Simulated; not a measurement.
# Se4Na6Au2, a composed functional: a self-consistent calculation at fixed positions

Program: an electronic-structure code (development build), plane waves with its own PAW datasets. The cell is a known structure type with other elements put in, at an estimated volume. It was generated, and needn't be a real material.

## Input

Lengths are in Å, energies in eV and positions fractional. Keys for the starting density, mixing and convergence are left out.

```yaml
crystal:
  lattice:
    - [3.952536, 2.281997, 5.762967]
    - [-3.952536, 2.281997, 5.762967]
    - [0.0, -4.563994, 5.762967]
  atoms:
    - { symbol: Se, position: [0.138, 0.138, 0.138] }
    - { symbol: Se, position: [0.362, 0.362, 0.362] }
    - { symbol: Se, position: [0.862, 0.862, 0.862] }
    - { symbol: Se, position: [0.638, 0.638, 0.638] }
    - { symbol: Na, position: [0.97, 0.53, 0.25] }
    - { symbol: Na, position: [0.25, 0.97, 0.53] }
    - { symbol: Na, position: [0.53, 0.25, 0.97] }
    - { symbol: Na, position: [0.03, 0.47, 0.75] }
    - { symbol: Na, position: [0.75, 0.03, 0.47] }
    - { symbol: Na, position: [0.47, 0.75, 0.03] }
    - { symbol: Au, position: [0.0, 0.0, 0.0] }
    - { symbol: Au, position: [0.5, 0.5, 0.5] }
kpoints:
  mp_grid: { grid: [3, 3, 3], shift: [0.0, 0.0, 0.0] }
magnetization:
  spin_polarized: false
scf:
  occupations: { method: fermi_dirac, width: 0.0771 }
  lower_state_search: "off"
hamiltonian:
  pseudopotentials: { kind: paw }
  xc: { exchange: b88, correlation: pbe }
basis:
  ecutwfc: 420
```

## Result

- Free energy: -57243.3810 eV per cell, -4770.2817 eV per atom (its zero depends on the PAW datasets)
- Energy extrapolated to zero smearing: -57243.3810 eV per cell
- Valence electrons: 156
- k-points at the start of the run: 6
- Spin: not polarised

Electrons near each atom are the smooth valence density's integral over a sphere (radii in Å: Se 1.40, Na 1.40, Au 1.40). The spheres may overlap, only waves up to 11 Å⁻¹ are summed, and the values aren't ionic charges.

| Atom | Electrons |
|---|---|
| Se 1 | 15.16 |
| Se 2 | 15.16 |
| Se 3 | 15.16 |
| Se 4 | 15.16 |
| Na 5 | 8.24 |
| Na 6 | 8.24 |
| Na 7 | 8.24 |
| Na 8 | 8.24 |
| Na 9 | 8.24 |
| Na 10 | 8.24 |
| Au 11 | 17.98 |
| Au 12 | 17.98 |

Long-wave Fourier components of the smooth valence density, as the integral over the cell of the density times exp(-iG·r), in electrons:

| h k l | d, Å | Re | Im |
|---|---|---|---|
| 0 1 1 | 5.367 | 13.3 | 0.00 |
| 1 0 1 | 5.367 | 13.3 | 0.00 |
| 1 1 0 | 5.367 | 13.3 | 0.00 |
| 0 1 -1 | 3.953 | 60.1 | 0.00 |
| 1 0 -1 | 3.953 | 60.1 | 0.00 |
| 1 -1 0 | 3.953 | 60.1 | 0.00 |
| 1 2 1 | 3.655 | -10.5 | 0.00 |
| 1 1 2 | 3.655 | -10.5 | 0.00 |
| 2 1 1 | 3.655 | -10.5 | 0.00 |
| 0 1 2 | 3.260 | 32.0 | 0.00 |
| 0 2 1 | 3.260 | -32.0 | 0.00 |
| 1 2 0 | 3.260 | 32.0 | 0.00 |
| 1 0 2 | 3.260 | -32.0 | 0.00 |
| 2 1 0 | 3.260 | -32.0 | 0.00 |

This state isn't known to be the ground state.
